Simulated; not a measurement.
# FeCl2, PBE0: a self-consistent calculation at fixed positions

Program: an electronic-structure code (development build), plane waves with its own PAW datasets. The cell matches entry 9015767 of the Crystallography Open Database, at 1.035 times its volume per atom.

## Input

Lengths are in Å, energies in eV and positions fractional. Keys for the starting density, mixing and convergence are left out.

```yaml
crystal:
  lattice:
    - [1.813258, 3.140654, 0.0]
    - [-1.813258, 3.140654, 0.0]
    - [0.0, 0.0, 5.801414]
  atoms:
    - { symbol: Fe, position: [0.0, 0.0, 0.0], spin: 4.0 }
    - { symbol: Cl, position: [0.33333, 0.33334, 0.239], spin: 0.0 }
    - { symbol: Cl, position: [0.66667, 0.66666, 0.761], spin: 0.0 }
kpoints:
  mp_grid: { grid: [6, 6, 3], shift: [0, 0, 0] }
magnetization:
  spin_polarized: true
scf:
  occupations: { method: cold, width: 0.0401 }
hamiltonian:
  pseudopotentials: { kind: paw }
  xc: pbe0
basis:
  ecutwfc: 420
```

## Result

- Free energy: -6643.6683 eV per cell, -2214.5561 eV per atom (its zero depends on the PAW datasets)
- Energy extrapolated to zero smearing: -6643.6683 eV per cell
- Valence electrons: 30
- k-points at the start of the run: 17
- Spin: collinear
- Total spin moment of the cell: about 4.0 μB

Electrons near each atom are the smooth valence density's integral over a sphere (radii in Å: Fe 1.40, Cl 1.28). The spheres may overlap, only waves up to 11 Å⁻¹ are summed, and the values aren't ionic charges. The spin moments are the program's own, from other spheres that don't overlap.

| Atom | Electrons | Spin moment, μB |
|---|---|---|
| Fe 1 | 14.97 | 3.64 |
| Cl 2 | 6.27 | 0.10 |
| Cl 3 | 6.27 | 0.10 |

Long-wave Fourier components of the smooth valence density, as the integral over the cell of the density times exp(-iG·r), in electrons:

| h k l | d, Å | Re | Im |
|---|---|---|---|
| 0 0 1 | 5.801 | 15.0 | 0.00 |
| 0 1 0 | 3.141 | 7.79 | 0.00 |
| 1 0 0 | 3.141 | 7.75 | 0.00 |
| 1 1 0 | 3.141 | 7.75 | 0.00 |
| 0 0 2 | 2.901 | 4.57 | 0.00 |
| 0 1 1 | 2.762 | 5.26 | 0.00 |
| 0 1 -1 | 2.762 | 15.8 | 0.00 |
| 1 0 1 | 2.762 | 5.13 | 0.00 |
| 1 0 -1 | 2.762 | 15.9 | 0.00 |
| 1 1 1 | 2.762 | 15.9 | 0.00 |
| 1 1 -1 | 2.762 | 5.13 | 0.00 |
| 0 1 2 | 2.131 | 10.3 | 0.00 |
| 0 1 -2 | 2.131 | 11.0 | 0.00 |
| 1 0 2 | 2.131 | 10.1 | 0.00 |

This state isn't known to be the ground state.
